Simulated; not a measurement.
# F2Pd2, r2SCAN: a self-consistent calculation at fixed positions

Program: an electronic-structure code (development build), plane waves with its own PAW datasets. The cell is a known structure type with other elements put in, then strained and with its atoms displaced. It was generated, and needn't be a real material.

## Input

Lengths are in Å, energies in eV and positions fractional. Keys for the starting density, mixing and convergence are left out.

```yaml
crystal:
  lattice:
    - [4.490323, 0.008344, 0.011897]
    - [0.007825, 4.224077, 0.021953]
    - [0.00638, 0.012552, 2.412346]
  atoms:
    - { symbol: F, position: [0.988973, 0.534672, 0.250824] }
    - { symbol: F, position: [0.521654, 0.001421, 0.778961] }
    - { symbol: Pd, position: [0.037748, 0.917562, 0.076109] }
    - { symbol: Pd, position: [0.531391, 0.489546, 0.07631] }
kpoints:
  mp_grid: { grid: [4, 4, 7], shift: [0.0, 0.0, 0.0] }
magnetization:
  spin_polarized: false
scf:
  occupations: { method: tetrahedron }
  lower_state_search: "off"
hamiltonian:
  pseudopotentials: { kind: paw }
  xc: r2scan
basis:
  ecutwfc: 500
```

## Result

- Free energy: -15584.6180 eV per cell, -3896.1545 eV per atom (its zero depends on the PAW datasets)
- Valence electrons: 50
- k-points at the start of the run: 58
- Spin: not polarised

Electrons near each atom are the smooth valence density's integral over a sphere (radii in Å: F 0.96, Pd 1.40). The spheres may overlap, only waves up to 11 Å⁻¹ are summed, and the values aren't ionic charges.

| Atom | Electrons |
|---|---|
| F 1 | 6.95 |
| F 2 | 6.71 |
| Pd 3 | 18.12 |
| Pd 4 | 17.39 |

Long-wave Fourier components of the smooth valence density, as its integral over the cell times exp(-iG·r), in electrons:

| h k l | d, Å | Re | Im |
|---|---|---|---|
| 1 0 0 | 4.490 | -0.23 | 0.72 |
| 0 1 0 | 4.224 | -1.64 | 7.41 |
| 1 1 0 | 3.082 | 12.4 | 3.39 |
| 1 -1 0 | 3.071 | 9.34 | -12.0 |
| 0 0 1 | 2.412 | 17.6 | -8.79 |
| 2 0 0 | 2.245 | 24.6 | -7.91 |
| 1 0 1 | 2.130 | -1.35 | -8.42 |
| 1 0 -1 | 2.120 | -0.47 | 8.11 |
| 0 2 0 | 2.112 | 20.5 | 6.36 |
| 0 1 1 | 2.104 | 2.28 | 11.8 |
| 0 1 -1 | 2.085 | -2.65 | -5.50 |
| 2 1 0 | 1.986 | 0.24 | 1.94 |
| 2 -1 0 | 1.980 | -2.53 | -5.24 |
| 1 2 0 | 1.914 | -2.18 | 4.84 |

This state isn't known to be the ground state.
